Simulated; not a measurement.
# I6Rb2Pt, r2SCAN: a self-consistent calculation at fixed positions

Program: an electronic-structure code (development build), plane waves with its own PAW datasets. The cell is a crystal's, with a point defect. It was generated, and needn't be a real material.

## Input

Lengths are in Å, energies in eV and positions fractional. Keys for the starting density, mixing and convergence are left out.

```yaml
crystal:
  lattice:
    - [-0.021353, 5.831364, 5.703785]
    - [5.61804, -0.056065, 5.738497]
    - [5.543307, 5.791344, 0.018668]
  atoms:
    - { symbol: I, position: [0.234715, 0.251028, 0.24932] }
    - { symbol: Rb, position: [0.748471, 0.738962, 0.765878] }
    - { symbol: Rb, position: [0.230447, 0.25685, 0.752903] }
    - { symbol: I, position: [0.766748, 0.765967, 0.231804] }
    - { symbol: I, position: [0.75389, 0.23937, 0.23029] }
    - { symbol: I, position: [0.220064, 0.76776, 0.784325] }
    - { symbol: I, position: [0.264238, 0.743306, 0.219118] }
    - { symbol: I, position: [0.777655, 0.222751, 0.753275] }
    - { symbol: Pt, position: [0.978274, 0.99106, 0.009603] }
kpoints:
  mp_grid: { grid: [3, 3, 3], shift: [0.0, 0.5, 0.5] }
magnetization:
  spin_polarized: false
scf:
  occupations: { method: fermi_dirac }
  lower_state_search: "off"
hamiltonian:
  pseudopotentials: { kind: paw }
  xc: r2scan
basis:
  ecutwfc: 500
```

## Result

- Free energy: -64265.9309 eV per cell, -7140.6590 eV per atom (its zero depends on the PAW datasets)
- Energy extrapolated to zero smearing: -64265.8244 eV per cell
- Valence electrons: 138
- k-points at the start of the run: 14
- Spin: not polarised

Electrons near each atom are the smooth valence density's integral over a sphere (radii in Å: I 1.40, Rb 1.40, Pt 1.40). The spheres may overlap, only waves up to 11 Å⁻¹ are summed, and the values aren't ionic charges.

| Atom | Electrons |
|---|---|
| I 1 | 15.00 |
| Rb 2 | 7.43 |
| Rb 3 | 7.46 |
| I 4 | 15.12 |
| I 5 | 15.10 |
| I 6 | 15.14 |
| I 7 | 15.04 |
| I 8 | 15.06 |
| Pt 9 | 17.12 |

Long-wave Fourier components of the smooth valence density, as the integral over the cell of the density times exp(-iG·r), in electrons:

| h k l | d, Å | Re | Im |
|---|---|---|---|
| 0 1 0 | 6.659 | 21.3 | 0.85 |
| 1 0 0 | 6.604 | 24.2 | 2.15 |
| 1 1 1 | 6.573 | 23.3 | 18.0 |
| 0 0 1 | 6.543 | 26.9 | -16.7 |
| 1 0 1 | 5.839 | 15.5 | 3.56 |
| 1 1 0 | 5.712 | 30.6 | 4.41 |
| 0 1 1 | 5.591 | 15.5 | 7.34 |
| 0 1 -1 | 4.088 | 13.7 | 5.23 |
| 2 1 1 | 4.077 | 13.1 | 11.4 |
| 1 -1 0 | 4.072 | 0.90 | 6.22 |
| 1 2 1 | 4.014 | 13.5 | 10.4 |
| 1 1 2 | 4.005 | 1.23 | -0.80 |
| 1 0 -1 | 3.977 | 13.6 | -2.12 |
| 1 -1 1 | 3.522 | 10.7 | -11.8 |

This state isn't known to be the ground state.
